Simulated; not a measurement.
# HfCo2Sn, r2SCAN: a self-consistent calculation at fixed positions

Program: an electronic-structure code (development build), plane waves with its own PAW datasets. The cell matches entry 1540771 of the Crystallography Open Database, at 1.044 times its volume per atom.

## Input

Lengths are in Å, energies in eV and positions fractional. Keys for the starting density, mixing and convergence are left out.

```yaml
crystal:
  lattice:
    - [0.0, 3.154478, 3.154478]
    - [3.154478, 0.0, 3.154478]
    - [3.154478, 3.154478, 0.0]
  atoms:
    - { symbol: Hf, position: [0.0, 0.0, 0.0] }
    - { symbol: Co, position: [0.25, 0.25, 0.25] }
    - { symbol: Co, position: [0.75, 0.75, 0.75] }
    - { symbol: Sn, position: [0.5, 0.5, 0.5] }
kpoints:
  mp_grid: { grid: [5, 5, 5], shift: [0.0, 0.0, 0.0] }
magnetization:
  spin_polarized: false
scf:
  occupations: { method: fermi_dirac }
  lower_state_search: "off"
hamiltonian:
  pseudopotentials: { kind: paw }
  xc: r2scan
basis:
  ecutwfc: 500
```

## Result

- Free energy: -32035.5536 eV per cell, -8008.8884 eV per atom (its zero depends on the PAW datasets)
- Energy extrapolated to zero smearing: -32035.4733 eV per cell
- Valence electrons: 74
- k-points at the start of the run: 10
- Spin: not polarised

Electrons near each atom are the smooth valence density's integral over a sphere (radii in Å: Hf 1.40, Co 1.39, Sn 1.40). The spheres may overlap, only waves up to 11 Å⁻¹ are summed, and the values aren't ionic charges.

| Atom | Electrons |
|---|---|
| Hf 1 | 24.04 |
| Co 2 | 16.85 |
| Co 3 | 16.85 |
| Sn 4 | 12.45 |

Long-wave Fourier components of the smooth valence density, as its integral over the cell times exp(-iG·r), in electrons:

| h k l | d, Å | Re | Im |
|---|---|---|---|
| 0 0 1 | 3.643 | 9.98 | 0.00 |
| 0 1 0 | 3.643 | 9.98 | 0.00 |
| 1 0 0 | 3.643 | 9.98 | 0.00 |
| 1 1 1 | 3.643 | 9.98 | 0.00 |
| 0 1 1 | 3.155 | 0.47 | 0.00 |
| 1 0 1 | 3.155 | 0.47 | 0.00 |
| 1 1 0 | 3.155 | 0.47 | 0.00 |
| 0 1 -1 | 2.231 | 40.5 | 0.00 |
| 1 0 -1 | 2.231 | 40.5 | 0.00 |
| 1 1 2 | 2.231 | 40.5 | 0.00 |
| 1 -1 0 | 2.231 | 40.5 | 0.00 |
| 1 2 1 | 2.231 | 40.5 | 0.00 |
| 2 1 1 | 2.231 | 40.5 | 0.00 |
| 0 1 2 | 1.902 | 6.54 | 0.00 |

This state isn't known to be the ground state.
